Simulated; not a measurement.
# NTm3InPt6Ta2, r2SCAN: a self-consistent calculation at fixed positions

Program: an electronic-structure code (development build), plane waves with its own PAW datasets. The cell is a stack of two films. It was generated, and needn't be a real material.

## Input

Lengths are in Å, energies in eV and positions fractional. Keys for the starting density, mixing and convergence are left out.

```yaml
crystal:
  lattice:
    - [4.758984, -0.057066, 0.11435]
    - [0.055196, -4.683191, 0.071667]
    - [0.268528, -0.173998, 11.273029]
  atoms:
    - { symbol: "N", position: [0.96354, 0.631237, 0.320371] }
    - { symbol: Tm, position: [0.986586, 0.050669, 0.306452] }
    - { symbol: Tm, position: [0.519033, 0.565812, 0.315948] }
    - { symbol: Tm, position: [0.001641, 0.610414, 0.084401] }
    - { symbol: In, position: [0.511445, 0.084532, 0.103939] }
    - { symbol: Pt, position: [0.926527, 0.512152, 0.514476] }
    - { symbol: Pt, position: [0.253685, 0.957454, 0.790956] }
    - { symbol: Pt, position: [0.790992, 0.915731, 0.639512] }
    - { symbol: Pt, position: [0.77591, 0.911068, 0.904264] }
    - { symbol: Pt, position: [0.429282, 0.47184, 0.903586] }
    - { symbol: Pt, position: [0.423866, 0.42424, 0.646068] }
    - { symbol: Ta, position: [0.306839, 0.870451, 0.534308] }
    - { symbol: Ta, position: [0.963962, 0.448676, 0.784913] }
kpoints:
  mp_grid: { grid: [4, 4, 2], shift: [0.0, 0.0, 0.5] }
magnetization:
  spin_polarized: false
scf:
  occupations: { method: fermi_dirac, width: 0.0115 }
  lower_state_search: standard
hamiltonian:
  pseudopotentials: { kind: paw }
  xc: r2scan
basis:
  ecutwfc: 500
```

## Result

- Free energy: -139876.5786 eV per cell, -10759.7368 eV per atom (its zero depends on the PAW datasets)
- Energy extrapolated to zero smearing: -139876.5691 eV per cell
- Valence electrons: 221
- k-points at the start of the run: 16
- Spin: not polarised

Electrons near each atom are the smooth valence density's integral over a sphere (radii in Å: N 1.02, Tm 1.40, In 1.40, Pt 1.40, Ta 1.40). The spheres may overlap, only waves up to 11 Å⁻¹ are summed, and the values aren't ionic charges.

| Atom | Electrons |
|---|---|
| N 1 | 4.96 |
| Tm 2 | 21.24 |
| Tm 3 | 21.07 |
| Tm 4 | 20.93 |
| In 5 | 11.56 |
| Pt 6 | 17.18 |
| Pt 7 | 17.15 |
| Pt 8 | 17.20 |
| Pt 9 | 17.19 |
| Pt 10 | 17.09 |
| Pt 11 | 17.19 |
| Ta 12 | 11.25 |
| Ta 13 | 11.12 |

Long-wave Fourier components of the smooth valence density, as its integral over the cell times exp(-iG·r), in electrons:

| h k l | d, Å | Re | Im |
|---|---|---|---|
| 0 0 1 | 11.259 | -4.98 | 15.4 |
| 0 0 2 | 5.630 | -13.1 | 7.09 |
| 1 0 0 | 4.754 | 12.1 | 6.00 |
| 0 1 0 | 4.681 | -13.5 | 26.8 |
| 1 0 1 | 4.456 | 4.71 | -12.8 |
| 0 1 1 | 4.369 | 5.84 | 7.02 |
| 1 0 -1 | 4.307 | -11.0 | 11.1 |
| 0 1 -1 | 4.277 | 2.07 | -6.35 |
| 0 0 3 | 3.753 | 16.6 | 18.5 |
| 1 0 2 | 3.720 | 3.74 | 3.20 |
| 0 1 2 | 3.653 | -15.5 | 12.0 |
| 1 0 -2 | 3.550 | 2.73 | 11.2 |
| 0 1 -2 | 3.547 | -15.4 | 6.52 |
| 1 1 0 | 3.374 | 5.58 | 18.2 |

This state isn't known to be the ground state.
